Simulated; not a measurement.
# CsLuBr2, r2SCAN50: a self-consistent calculation at fixed positions

Program: an electronic-structure code (development build), plane waves with its own PAW datasets. The cell is a known structure type with other elements put in, then strained and with its atoms displaced. It was generated, and needn't be a real material.

## Input

Lengths are in Å, energies in eV and positions fractional. Keys for the starting density, mixing and convergence are left out.

```yaml
crystal:
  lattice:
    - [2.148131, 3.813708, 0.083785]
    - [-2.254669, 3.875218, 0.031978]
    - [-2.119833, 1.440377, 8.57285]
  atoms:
    - { symbol: Cs, position: [0.508184, 0.990913, 0.499179] }
    - { symbol: Lu, position: [0.993815, 0.021701, 0.998673] }
    - { symbol: Br, position: [0.279537, 0.454334, 0.804751] }
    - { symbol: Br, position: [0.73736, 0.536935, 0.198773] }
kpoints:
  mp_grid: { grid: [3, 3, 1], shift: [0, 0, 0] }
magnetization:
  spin_polarized: false
scf:
  occupations: { method: cold, width: 0.1243 }
hamiltonian:
  pseudopotentials: { kind: paw }
  xc: r2scan50
basis:
  ecutwfc: 500
```

## Result

The hybrid ran on the mesh above. Its free energy and density were then corrected to a 5×5×2 mesh, by adding the change that an r2SCAN run showed between the two meshes.

- Free energy: -26008.6067 eV per cell, -6502.1517 eV per atom (its zero depends on the PAW datasets)
- Valence electrons: 48
- k-points at the start of the run: 5
- Spin: not polarised

Electrons near each atom are the smooth valence density's integral over a sphere (radii in Å: Cs 1.40, Lu 1.40, Br 1.40). The spheres may overlap, only waves up to 11 Å⁻¹ are summed, and the values aren't ionic charges.

| Atom | Electrons |
|---|---|
| Cs 1 | 6.68 |
| Lu 2 | 22.66 |
| Br 3 | 6.11 |
| Br 4 | 6.11 |

Long-wave Fourier components of the smooth valence density, as its integral over the cell times exp(-iG·r), in electrons:

| h k l | d, Å | Re | Im |
|---|---|---|---|
| 0 0 1 | 8.575 | 20.0 | 0.11 |
| 0 0 2 | 4.287 | 17.8 | 0.55 |
| 0 1 1 | 3.820 | 14.1 | -2.76 |
| 1 1 0 | 3.783 | 13.8 | -1.90 |
| 1 0 0 | 3.752 | 13.8 | 1.03 |
| 1 1 1 | 3.712 | 15.5 | -1.38 |
| 0 1 0 | 3.708 | 15.5 | -2.58 |
| 1 0 -1 | 3.586 | 15.4 | 0.66 |
| 1 0 1 | 3.306 | 27.5 | 0.31 |
| 0 1 2 | 3.305 | 27.5 | -1.90 |
| 1 1 -1 | 3.255 | 27.1 | -1.99 |
| 1 1 2 | 3.124 | 11.2 | -1.32 |
| 0 1 -1 | 3.099 | 10.7 | -2.82 |
| 1 0 -2 | 2.992 | 11.3 | 0.67 |

This state isn't known to be the ground state.
